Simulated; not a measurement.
# Er4H8, PBE: a self-consistent calculation at fixed positions

Program: an electronic-structure code (development build), plane waves with its own PAW datasets. The cell is strained, with displaced atoms. It was generated, and needn't be a real material.

## Input

Lengths are in Å, energies in eV and positions fractional. Keys for the starting density, mixing and convergence are left out.

```yaml
crystal:
  lattice:
    - [-5.275631, 0.00404, -0.002718]
    - [0.002718, -0.003243, 5.271989]
    - [-2.640496, 5.276193, 2.631392]
  atoms:
    - { symbol: Er, position: [0.017428, 0.045209, 0.94935] }
    - { symbol: Er, position: [0.48268, 0.535678, 0.993753] }
    - { symbol: Er, position: [0.23779, 0.745171, 0.479846] }
    - { symbol: Er, position: [0.749877, 0.235742, 0.513192] }
    - { symbol: H, position: [0.645794, 0.12437, 0.252071] }
    - { symbol: H, position: [0.120671, 0.685476, 0.212223] }
    - { symbol: H, position: [0.895474, 0.882597, 0.764718] }
    - { symbol: H, position: [0.411115, 0.378751, 0.721852] }
    - { symbol: H, position: [0.887577, 0.30921, 0.751514] }
    - { symbol: H, position: [0.347551, 0.866804, 0.735362] }
    - { symbol: H, position: [0.641231, 0.650898, 0.209323] }
    - { symbol: H, position: [0.109352, 0.083816, 0.236713] }
kpoints:
  mp_grid: { grid: [4, 4, 4], shift: [0.0, 0.5, 0.5] }
magnetization:
  spin_polarized: false
scf:
  occupations: { method: fermi_dirac }
  lower_state_search: "off"
hamiltonian:
  pseudopotentials: { kind: paw }
  xc: pbe
basis:
  ecutwfc: 420
```

## Result

- Free energy: -48477.3234 eV per cell, -4039.7770 eV per atom (its zero depends on the PAW datasets)
- Energy extrapolated to zero smearing: -48476.2271 eV per cell
- Valence electrons: 96
- k-points at the start of the run: 32
- Spin: not polarised

Electrons near each atom are the smooth valence density's integral over a sphere (radii in Å: Er 1.40, H 0.66). The spheres may overlap, only waves up to 11 Å⁻¹ are summed, and the values aren't ionic charges.

| Atom | Electrons |
|---|---|
| Er 1 | 20.16 |
| Er 2 | 19.98 |
| Er 3 | 20.00 |
| Er 4 | 20.01 |
| H 5 | 0.66 |
| H 6 | 0.68 |
| H 7 | 0.70 |
| H 8 | 0.69 |
| H 9 | 0.74 |
| H 10 | 0.69 |
| H 11 | 0.67 |
| H 12 | 0.67 |

Long-wave Fourier components of the smooth valence density, as its integral over the cell times exp(-iG·r), in electrons:

| h k l | d, Å | Re | Im |
|---|---|---|---|
| 0 0 1 | 5.276 | -0.36 | 5.80 |
| 1 0 1 | 4.722 | -4.69 | 0.90 |
| 0 1 0 | 4.718 | 1.71 | -0.72 |
| 1 0 0 | 4.716 | 1.73 | -3.76 |
| 0 1 1 | 4.714 | 3.64 | 4.39 |
| 1 -1 0 | 3.731 | -0.91 | 8.70 |
| 1 1 1 | 3.727 | 0.38 | -6.16 |
| 1 -1 1 | 3.049 | 55.4 | 12.3 |
| 1 1 2 | 3.045 | 56.0 | 6.92 |
| 1 1 0 | 3.044 | 58.7 | -4.39 |
| 1 -1 -1 | 3.043 | 58.4 | 0.81 |
| 1 0 2 | 2.929 | 4.55 | 5.24 |
| 0 1 -1 | 2.928 | -6.46 | -3.89 |
| 1 0 -1 | 2.924 | 0.65 | -6.67 |

This state isn't known to be the ground state.
